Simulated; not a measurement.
# Cl8Na6Mn, PBE: a self-consistent calculation at fixed positions

Program: an electronic-structure code (development build), plane waves with its own PAW datasets. The cell is disordered. It was generated, and needn't be a real material.

## Input

Lengths are in Å, energies in eV and positions fractional. Keys for the starting density, mixing and convergence are left out.

```yaml
crystal:
  lattice:
    - [7.072469, -1.343901, 0.688316]
    - [-0.663001, 7.844546, 0.590853]
    - [-0.196086, 0.084929, 7.313897]
  atoms:
    - { symbol: Cl, position: [0.441672, 0.571655, 0.620167] }
    - { symbol: Cl, position: [0.37033, 0.170301, 0.567976] }
    - { symbol: Na, position: [0.863402, 0.759875, 0.615413] }
    - { symbol: Na, position: [0.80052, 0.808356, 0.064679] }
    - { symbol: Na, position: [0.002731, 0.506666, 0.340413] }
    - { symbol: Na, position: [0.115745, 0.131864, 0.255282] }
    - { symbol: Na, position: [0.825127, 0.163826, 0.649023] }
    - { symbol: Na, position: [0.913776, 0.449155, 0.927913] }
    - { symbol: Cl, position: [0.187179, 0.234926, 0.848594] }
    - { symbol: Cl, position: [0.183968, 0.811329, 0.909178] }
    - { symbol: Cl, position: [0.378196, 0.651347, 0.113643] }
    - { symbol: Cl, position: [0.520626, 0.846822, 0.792225] }
    - { symbol: Cl, position: [0.598323, 0.135338, 0.095213] }
    - { symbol: Cl, position: [0.678384, 0.958835, 0.367434] }
    - { symbol: Mn, position: [0.300933, 0.83854, 0.441302] }
kpoints:
  mp_grid: { grid: [3, 3, 3], shift: [0.5, 0.5, 0.0] }
magnetization:
  spin_polarized: false
scf:
  occupations: { method: fermi_dirac }
  lower_state_search: "off"
hamiltonian:
  pseudopotentials: { kind: paw }
  xc: pbe
basis:
  ecutwfc: 420
```

## Result

- Free energy: -21457.2878 eV per cell, -1430.4859 eV per atom (its zero depends on the PAW datasets)
- Energy extrapolated to zero smearing: -21456.9630 eV per cell
- Valence electrons: 125
- k-points at the start of the run: 14
- Spin: not polarised

Electrons near each atom are the smooth valence density's integral over a sphere (radii in Å: Cl 1.28, Na 1.40, Mn 1.40). The spheres may overlap, only waves up to 11 Å⁻¹ are summed, and the values aren't ionic charges.

| Atom | Electrons |
|---|---|
| Cl 1 | 6.09 |
| Cl 2 | 6.10 |
| Na 3 | 8.23 |
| Na 4 | 8.20 |
| Na 5 | 8.20 |
| Na 6 | 8.15 |
| Na 7 | 8.17 |
| Na 8 | 8.17 |
| Cl 9 | 6.15 |
| Cl 10 | 6.16 |
| Cl 11 | 6.14 |
| Cl 12 | 6.18 |
| Cl 13 | 6.15 |
| Cl 14 | 6.21 |
| Mn 15 | 13.70 |

Long-wave Fourier components of the smooth valence density, as its integral over the cell times exp(-iG·r), in electrons:

| h k l | d, Å | Re | Im |
|---|---|---|---|
| 0 1 0 | 7.578 | 15.3 | 16.4 |
| 0 0 1 | 7.256 | -7.51 | 1.51 |
| 1 0 0 | 6.953 | 4.83 | -5.82 |
| 1 -1 0 | 5.981 | -13.5 | 9.88 |
| 0 1 1 | 5.555 | -6.04 | -7.46 |
| 1 0 1 | 5.272 | 0.14 | 4.86 |
| 0 1 -1 | 4.975 | -9.99 | -0.42 |
| 1 0 -1 | 4.802 | 11.2 | 10.8 |
| 1 -1 -1 | 4.630 | 3.68 | -3.35 |
| 1 -1 1 | 4.601 | 4.61 | 6.40 |
| 1 1 0 | 4.553 | -9.50 | -8.12 |
| 1 1 1 | 4.098 | -6.05 | 3.96 |
| 0 2 0 | 3.789 | -15.9 | -1.35 |
| 1 -2 0 | 3.778 | 4.28 | 4.27 |

This state isn't known to be the ground state.
